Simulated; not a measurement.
# TlCaGe2S8K2, a composed functional: a self-consistent calculation at fixed positions

Program: an electronic-structure code (development build), plane waves with its own PAW datasets. The cell is a crystal's, with a point defect. It was generated, and needn't be a real material.

## Input

Lengths are in Å, energies in eV and positions fractional. Keys for the starting density, mixing and convergence are left out.

```yaml
crystal:
  lattice:
    - [6.365773, 0.051326, -0.129896]
    - [0.052706, 6.572015, -0.012986]
    - [-2.784827, -0.037153, 8.294898]
  atoms:
    - { symbol: Tl, position: [0.202984, 0.16331, 0.552981] }
    - { symbol: Ca, position: [0.816743, 0.624618, 0.473371] }
    - { symbol: Ge, position: [0.189404, 0.583419, 0.302333] }
    - { symbol: Ge, position: [0.767795, 0.093103, 0.698227] }
    - { symbol: S, position: [0.000393, 0.869609, 0.289754] }
    - { symbol: S, position: [0.010079, 0.362406, 0.731297] }
    - { symbol: S, position: [0.002216, 0.862758, 0.728186] }
    - { symbol: S, position: [0.950771, 0.370484, 0.279908] }
    - { symbol: S, position: [0.566826, 0.108258, 0.856187] }
    - { symbol: S, position: [0.41251, 0.623166, 0.179538] }
    - { symbol: S, position: [0.544448, 0.035157, 0.429824] }
    - { symbol: S, position: [0.447222, 0.534823, 0.601136] }
    - { symbol: K, position: [0.259616, 0.157063, 0.069773] }
    - { symbol: K, position: [0.726431, 0.632941, 0.920725] }
kpoints:
  mp_grid: { grid: [3, 3, 3], shift: [0.0, 0.0, 0.5] }
magnetization:
  spin_polarized: false
scf:
  occupations: { method: fermi_dirac }
  lower_state_search: "off"
hamiltonian:
  pseudopotentials: { kind: paw }
  xc:
    exchange: { pbe: { weight: 1.0, kappa: 0.484, mu: 0.1338 } }
    correlation: pbe
basis:
  ecutwfc: 420
```

## Result

- Free energy: -31678.8646 eV per cell, -2262.7760 eV per atom (its zero depends on the PAW datasets)
- Energy extrapolated to zero smearing: -31678.7552 eV per cell
- Valence electrons: 117
- k-points at the start of the run: 14
- Spin: not polarised

Electrons near each atom are the smooth valence density's integral over a sphere (radii in Å: Tl 1.40, Ca 1.40, Ge 1.40, S 1.32, K 1.40). The spheres may overlap, only waves up to 11 Å⁻¹ are summed, and the values aren't ionic charges.

| Atom | Electrons |
|---|---|
| Tl 1 | 11.14 |
| Ca 2 | 8.54 |
| Ge 3 | 13.65 |
| Ge 4 | 13.49 |
| S 5 | 5.28 |
| S 6 | 5.27 |
| S 7 | 5.46 |
| S 8 | 5.49 |
| S 9 | 5.28 |
| S 10 | 5.39 |
| S 11 | 5.15 |
| S 12 | 5.14 |
| K 13 | 7.83 |
| K 14 | 7.86 |

Long-wave Fourier components of the smooth valence density, as its integral over the cell times exp(-iG·r), in electrons:

| h k l | d, Å | Re | Im |
|---|---|---|---|
| 0 0 1 | 8.236 | -21.2 | 3.24 |
| 0 1 0 | 6.571 | -1.30 | -4.37 |
| 1 0 0 | 5.993 | 12.2 | -1.74 |
| 1 0 -1 | 5.881 | 15.7 | 4.77 |
| 0 1 -1 | 5.145 | -14.6 | -17.6 |
| 0 1 1 | 5.128 | 14.9 | 20.8 |
| 1 1 0 | 4.459 | -10.3 | 6.79 |
| 1 1 -1 | 4.418 | -0.14 | -7.65 |
| 1 -1 0 | 4.397 | 4.10 | 4.90 |
| 1 -1 -1 | 4.348 | 2.81 | -11.0 |
| 1 0 1 | 4.216 | -30.8 | -1.41 |
| 0 0 2 | 4.118 | -11.0 | -1.35 |
| 1 0 -2 | 4.101 | -5.03 | -3.14 |
| 1 1 1 | 3.562 | 2.24 | -2.05 |

This state isn't known to be the ground state.
